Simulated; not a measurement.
# Ag3In3La3, PBE with spin-orbit coupling: a self-consistent calculation at fixed positions

Program: an electronic-structure code (development build), plane waves with its own PAW datasets. The cell is a known structure type with other elements put in, at an estimated volume. It was generated, and needn't be a real material.

## Input

Lengths are in Å, energies in eV and positions fractional. Keys for the starting density, mixing and convergence are left out.

```yaml
crystal:
  lattice:
    - [7.773315, 0.0, 0.0]
    - [-3.886658, 6.73189, 0.0]
    - [0.0, 0.0, 4.340864]
  atoms:
    - { symbol: Ag, position: [0.0, 0.0, 0.5] }
    - { symbol: In, position: [0.245, 0.0, 0.0] }
    - { symbol: In, position: [0.755, 0.755, 0.0] }
    - { symbol: In, position: [0.0, 0.245, 0.0] }
    - { symbol: Ag, position: [0.3333, 0.6667, 0.0] }
    - { symbol: Ag, position: [0.6667, 0.3333, 0.0] }
    - { symbol: La, position: [0.585, 0.0, 0.5] }
    - { symbol: La, position: [0.415, 0.415, 0.5] }
    - { symbol: La, position: [0.0, 0.585, 0.5] }
kpoints:
  mp_grid: { grid: [3, 3, 4], shift: [0.0, 0.0, 0.5] }
magnetization:
  noncollinear: true
  spin_orbit: true
scf:
  occupations: { method: fermi_dirac, width: 0.0363 }
hamiltonian:
  pseudopotentials: { kind: paw_fr }
  xc: pbe
basis:
  ecutwfc: 420
```

## Result

- Free energy: -58348.3377 eV per cell, -6483.1486 eV per atom (its zero depends on the PAW datasets)
- Energy extrapolated to zero smearing: -58348.3226 eV per cell
- Valence electrons: 129
- k-points at the start of the run: 8
- Spin: spinor wavefunctions, with every site's spin moment under 0.01 μB

Electrons near each atom are the smooth valence density's integral over a sphere (radii in Å: Ag 1.40, In 1.40, La 1.40). The spheres may overlap, only waves up to 11 Å⁻¹ are summed, and the values aren't ionic charges.

| Atom | Electrons |
|---|---|
| Ag 1 | 18.17 |
| In 2 | 11.52 |
| In 3 | 11.52 |
| In 4 | 11.52 |
| Ag 5 | 18.16 |
| Ag 6 | 18.16 |
| La 7 | 8.20 |
| La 8 | 8.20 |
| La 9 | 8.20 |

Long-wave Fourier components of the smooth valence density, as its integral over the cell times exp(-iG·r), in electrons:

| h k l | d, Å | Re | Im |
|---|---|---|---|
| 1 0 0 | 6.732 | 5.93 | 0.00 |
| 0 1 0 | 6.732 | 5.93 | 0.00 |
| 1 -1 0 | 6.732 | 5.91 | 0.00 |
| 0 0 1 | 4.341 | 25.5 | 0.00 |
| 1 1 0 | 3.887 | 28.4 | -6.97 |
| 1 -2 0 | 3.887 | 28.4 | -6.97 |
| 2 -1 0 | 3.887 | 28.4 | 6.97 |
| 1 0 1 | 3.648 | -15.4 | 0.00 |
| 1 0 -1 | 3.648 | -15.4 | 0.00 |
| 0 1 1 | 3.648 | -15.4 | 0.00 |
| 0 1 -1 | 3.648 | -15.4 | 0.00 |
| 1 -1 1 | 3.648 | -15.4 | 0.00 |
| 1 -1 -1 | 3.648 | -15.4 | 0.00 |
| 2 0 0 | 3.366 | 0.94 | 0.00 |

This state isn't known to be the ground state.
